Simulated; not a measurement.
# Lu2Si2Al, r2SCAN: a self-consistent calculation at fixed positions

Program: an electronic-structure code (development build), plane waves with its own PAW datasets. The cell is strained, with displaced atoms. It was generated, and needn't be a real material.

## Input

Lengths are in Å, energies in eV and positions fractional. Keys for the starting density, mixing and convergence are left out.

```yaml
crystal:
  lattice:
    - [-0.078591, -0.092354, 4.126401]
    - [4.080368, -2.910623, 2.04589]
    - [4.251282, 3.047852, -2.211205]
  atoms:
    - { symbol: Lu, position: [0.448126, 0.725021, 0.686819] }
    - { symbol: Lu, position: [0.495857, 0.26145, 0.27164] }
    - { symbol: Si, position: [0.80899, 0.730571, 0.284145] }
    - { symbol: Si, position: [0.234037, 0.312225, 0.719934] }
    - { symbol: Al, position: [0.002115, 0.986924, 0.012663] }
kpoints:
  mp_grid: { grid: [5, 4, 4], shift: [0.5, 0.0, 0.5] }
magnetization:
  spin_polarized: false
scf:
  occupations: { method: fermi_dirac }
  lower_state_search: "off"
hamiltonian:
  pseudopotentials: { kind: paw }
  xc: r2scan
basis:
  ecutwfc: 500
```

## Result

- Free energy: -31308.6607 eV per cell, -6261.7321 eV per atom (its zero depends on the PAW datasets)
- Energy extrapolated to zero smearing: -31308.6275 eV per cell
- Valence electrons: 61
- k-points at the start of the run: 40
- Spin: not polarised

Electrons near each atom are the smooth valence density's integral over a sphere (radii in Å: Lu 1.40, Si 1.40, Al 1.40). The spheres may overlap, only waves up to 11 Å⁻¹ are summed, and the values aren't ionic charges.

| Atom | Electrons |
|---|---|
| Lu 1 | 22.93 |
| Lu 2 | 22.93 |
| Si 3 | 3.56 |
| Si 4 | 3.45 |
| Al 5 | 2.13 |

Long-wave Fourier components of the smooth valence density, as its integral over the cell times exp(-iG·r), in electrons:

| h k l | d, Å | Re | Im |
|---|---|---|---|
| 0 0 1 | 4.863 | -10.4 | -1.58 |
| 0 1 0 | 4.723 | -4.43 | 0.08 |
| 0 1 1 | 4.162 | -31.3 | -7.11 |
| 1 0 -1 | 3.750 | 1.86 | 0.76 |
| 1 1 0 | 3.639 | 7.34 | 3.21 |
| 1 1 -1 | 3.442 | -35.3 | -3.32 |
| 1 0 0 | 3.304 | -33.8 | -6.39 |
| 0 1 -1 | 2.930 | 31.9 | -2.61 |
| 1 0 -2 | 2.720 | 30.4 | -2.57 |
| 1 -1 -1 | 2.604 | 31.0 | 0.08 |
| 1 2 0 | 2.590 | 28.4 | 7.35 |
| 1 1 1 | 2.571 | 25.5 | 9.07 |
| 0 1 2 | 2.538 | 17.6 | 5.56 |
| 0 2 1 | 2.478 | 13.8 | 3.15 |

This state isn't known to be the ground state.
